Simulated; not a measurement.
# Zn2Br4Cl, PBE: a self-consistent calculation at fixed positions

Program: an electronic-structure code (development build), plane waves with its own PAW datasets. The cell is a crystal's, with a point defect. It was generated, and needn't be a real material.

## Input

Lengths are in Å, energies in eV and positions fractional. Keys for the starting density, mixing and convergence are left out.

```yaml
crystal:
  lattice:
    - [6.293296, 3.657557, -0.003776]
    - [-2.10459, 3.669378, -0.013023]
    - [2.105129, 1.19949, 6.710533]
  atoms:
    - { symbol: Zn, position: [0.994307, 0.995136, 0.999988] }
    - { symbol: Zn, position: [0.504679, 0.493934, 0.99505] }
    - { symbol: Br, position: [0.246952, 0.492379, 0.749376] }
    - { symbol: Br, position: [0.752801, 0.000239, 0.751731] }
    - { symbol: Br, position: [0.253723, 0.0075, 0.244635] }
    - { symbol: Br, position: [0.74682, 0.500813, 0.252637] }
    - { symbol: Cl, position: [0.055955, 0.460668, 0.476808] }
kpoints:
  mp_grid: { grid: [3, 4, 3], shift: [0.0, 0.5, 0.0] }
magnetization:
  spin_polarized: false
scf:
  occupations: { method: fermi_dirac, width: 0.0399 }
  lower_state_search: "off"
hamiltonian:
  pseudopotentials: { kind: paw }
  xc: pbe
basis:
  ecutwfc: 420
```

## Result

- Free energy: -18851.7752 eV per cell, -2693.1107 eV per atom (its zero depends on the PAW datasets)
- Energy extrapolated to zero smearing: -18851.7567 eV per cell
- Valence electrons: 59
- k-points at the start of the run: 18
- Spin: not polarised

Electrons near each atom are the smooth valence density's integral over a sphere (radii in Å: Zn 1.40, Br 1.40, Cl 1.28). The spheres may overlap, only waves up to 11 Å⁻¹ are summed, and the values aren't ionic charges.

| Atom | Electrons |
|---|---|
| Zn 1 | 10.62 |
| Zn 2 | 10.69 |
| Br 3 | 5.92 |
| Br 4 | 5.92 |
| Br 5 | 5.92 |
| Br 6 | 5.93 |
| Cl 7 | 6.08 |

Long-wave Fourier components of the smooth valence density, as its integral over the cell times exp(-iG·r), in electrons:

| h k l | d, Å | Re | Im |
|---|---|---|---|
| 1 0 0 | 6.848 | 5.68 | -1.34 |
| 0 0 1 | 6.712 | 15.8 | -0.53 |
| 1 0 1 | 5.896 | -5.77 | 1.79 |
| 0 1 0 | 4.230 | -4.88 | -1.67 |
| 1 0 -1 | 4.142 | -4.34 | 2.71 |
| 1 1 0 | 3.611 | 13.4 | 1.15 |
| 0 1 -1 | 3.588 | 4.44 | 0.56 |
| 1 -1 0 | 3.587 | 14.8 | 1.88 |
| 2 0 1 | 3.581 | 14.3 | 2.64 |
| 0 1 1 | 3.569 | 4.23 | 1.34 |
| 1 0 2 | 3.522 | 3.74 | -0.26 |
| 1 1 1 | 3.439 | 7.81 | 1.12 |
| 1 -1 1 | 3.435 | 7.42 | -2.09 |
| 2 0 0 | 3.424 | 6.84 | -2.47 |

This state isn't known to be the ground state.
